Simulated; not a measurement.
# Zn2Si2O8Au4, a composed functional: a self-consistent calculation at fixed positions

Program: an electronic-structure code (development build), plane waves with its own PAW datasets. The cell is a known structure type with other elements put in, at an estimated volume. It was generated, and needn't be a real material.

## Input

Lengths are in Å, energies in eV and positions fractional. Keys for the starting density, mixing and convergence are left out.

```yaml
crystal:
  lattice:
    - [6.829299, 0.0, 0.0]
    - [0.0, 5.383268, 0.0]
    - [0.040575, 0.0, 5.307897]
  atoms:
    - { symbol: Zn, position: [0.0, 0.192, 0.001] }
    - { symbol: Zn, position: [0.5, 0.808, 0.501] }
    - { symbol: Si, position: [0.252, 0.698, 0.022] }
    - { symbol: Si, position: [0.752, 0.302, 0.522] }
    - { symbol: O, position: [0.712, 0.587, 0.429] }
    - { symbol: O, position: [0.212, 0.413, 0.929] }
    - { symbol: Au, position: [0.5, 0.198, 0.001] }
    - { symbol: Au, position: [0.0, 0.802, 0.501] }
    - { symbol: O, position: [0.299, 0.705, 0.303] }
    - { symbol: O, position: [0.799, 0.295, 0.803] }
    - { symbol: Au, position: [0.75, 0.7, 0.0] }
    - { symbol: Au, position: [0.25, 0.3, 0.5] }
    - { symbol: O, position: [0.95, 0.212, 0.352] }
    - { symbol: O, position: [0.45, 0.788, 0.852] }
    - { symbol: O, position: [0.566, 0.15, 0.44] }
    - { symbol: O, position: [0.066, 0.85, 0.94] }
kpoints:
  mp_grid: { grid: [3, 4, 4], shift: [0.5, 0.5, 0.5] }
magnetization:
  spin_polarized: false
scf:
  occupations: { method: gaussian, width: 0.0783 }
  lower_state_search: "off"
hamiltonian:
  pseudopotentials: { kind: paw }
  xc: { exchange: r2scan, correlation: pbesol }
total_charge: 1
basis:
  ecutwfc: 500
```

## Result

- Free energy: -65222.6829 eV per cell, -4076.4177 eV per atom (its zero depends on the PAW datasets)
- Energy extrapolated to zero smearing: -65222.6615 eV per cell
- Valence electrons: 155
- k-points at the start of the run: 12
- Spin: not polarised

Electrons near each atom are the smooth valence density's integral over a sphere (radii in Å: Zn 1.40, Si 1.40, O 0.95, Au 1.40). The spheres may overlap, only waves up to 11 Å⁻¹ are summed, and the values aren't ionic charges.

| Atom | Electrons |
|---|---|
| Zn 1 | 12.30 |
| Zn 2 | 12.30 |
| Si 3 | 7.71 |
| Si 4 | 7.71 |
| O 5 | 5.85 |
| O 6 | 5.85 |
| Au 7 | 17.63 |
| Au 8 | 17.63 |
| O 9 | 5.97 |
| O 10 | 5.97 |
| Au 11 | 17.63 |
| Au 12 | 17.63 |
| O 13 | 5.81 |
| O 14 | 5.81 |
| O 15 | 5.89 |
| O 16 | 5.89 |

Long-wave Fourier components of the smooth valence density, as its integral over the cell times exp(-iG·r), in electrons:

| h k l | d, Å | Re | Im |
|---|---|---|---|
| 0 1 0 | 5.383 | 2.79 | 0.00 |
| 1 1 0 | 4.228 | -13.5 | 3.34 |
| 1 -1 0 | 4.228 | 13.5 | -3.34 |
| 1 0 1 | 4.207 | -5.13 | 13.5 |
| 1 0 -1 | 4.175 | -2.23 | 14.0 |
| 0 1 1 | 3.780 | 0.74 | -8.91 |
| 0 1 -1 | 3.780 | -0.74 | -8.91 |
| 2 0 0 | 3.414 | 13.1 | -0.24 |
| 1 1 1 | 3.315 | 0.15 | -4.70 |
| 1 -1 1 | 3.315 | 0.15 | -4.70 |
| 1 1 -1 | 3.299 | -0.85 | -1.79 |
| 1 -1 -1 | 3.299 | -0.85 | -1.79 |
| 2 1 0 | 2.883 | 34.5 | -0.55 |
| 2 -1 0 | 2.883 | 34.5 | -0.55 |

This state isn't known to be the ground state.
